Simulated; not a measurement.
# SnMnF6, PBE: a self-consistent calculation at fixed positions

Program: an electronic-structure code (development build), plane waves with its own PAW datasets. The cell is strained, with displaced atoms. It was generated, and needn't be a real material.

## Input

Lengths are in Å, energies in eV and positions fractional. Keys for the starting density, mixing and convergence are left out.

```yaml
crystal:
  lattice:
    - [2.712437, 4.687369, -0.043062]
    - [-2.695656, 4.67768, -0.02226]
    - [-0.023712, -3.154531, 4.722727]
  atoms:
    - { symbol: Sn, position: [0.997872, 0.981521, 0.997689] }
    - { symbol: Mn, position: [0.531332, 0.507831, 0.527752] }
    - { symbol: F, position: [0.42663, 0.793698, 0.234291] }
    - { symbol: F, position: [0.018441, 0.426027, 0.253913] }
    - { symbol: F, position: [0.804489, 0.026392, 0.236241] }
    - { symbol: F, position: [0.582767, 0.199544, 0.747701] }
    - { symbol: F, position: [0.964793, 0.590703, 0.755009] }
    - { symbol: F, position: [0.166142, 0.000768, 0.748876] }
kpoints:
  mp_grid: { grid: [4, 4, 4], shift: [0.0, 0.0, 0.0] }
magnetization:
  spin_polarized: false
scf:
  occupations: { method: fermi_dirac }
  lower_state_search: "off"
hamiltonian:
  pseudopotentials: { kind: paw }
  xc: pbe
basis:
  ecutwfc: 420
```

## Result

- Free energy: -14769.9623 eV per cell, -1846.2453 eV per atom (its zero depends on the PAW datasets)
- Energy extrapolated to zero smearing: -14769.7918 eV per cell
- Valence electrons: 71
- k-points at the start of the run: 36
- Spin: not polarised

Electrons near each atom are the smooth valence density's integral over a sphere (radii in Å: Sn 1.40, Mn 1.40, F 0.96). The spheres may overlap, only waves up to 11 Å⁻¹ are summed, and the values aren't ionic charges.

| Atom | Electrons |
|---|---|
| Sn 1 | 12.61 |
| Mn 2 | 13.48 |
| F 3 | 6.66 |
| F 4 | 6.63 |
| F 5 | 6.69 |
| F 6 | 6.66 |
| F 7 | 6.71 |
| F 8 | 6.64 |

Long-wave Fourier components of the smooth valence density, as its integral over the cell times exp(-iG·r), in electrons:

| h k l | d, Å | Re | Im |
|---|---|---|---|
| 0 0 1 | 4.700 | -0.57 | 2.31 |
| 1 1 -1 | 4.462 | 4.08 | 1.71 |
| 0 1 0 | 4.438 | 3.31 | 1.30 |
| 1 0 0 | 4.433 | 4.92 | 3.97 |
| 1 0 -1 | 3.930 | 17.6 | -1.02 |
| 0 1 -1 | 3.897 | 16.8 | 2.41 |
| 1 1 0 | 3.876 | 17.4 | -1.60 |
| 1 1 -2 | 2.835 | 20.3 | 3.02 |
| 0 1 1 | 2.814 | 21.7 | 0.02 |
| 1 0 1 | 2.800 | 19.3 | -2.23 |
| 2 1 -1 | 2.708 | 1.65 | -1.18 |
| 1 -1 0 | 2.704 | 5.24 | -2.04 |
| 1 2 -1 | 2.699 | 2.20 | 1.65 |
| 1 0 -2 | 2.432 | -7.64 | -3.76 |

This state isn't known to be the ground state.
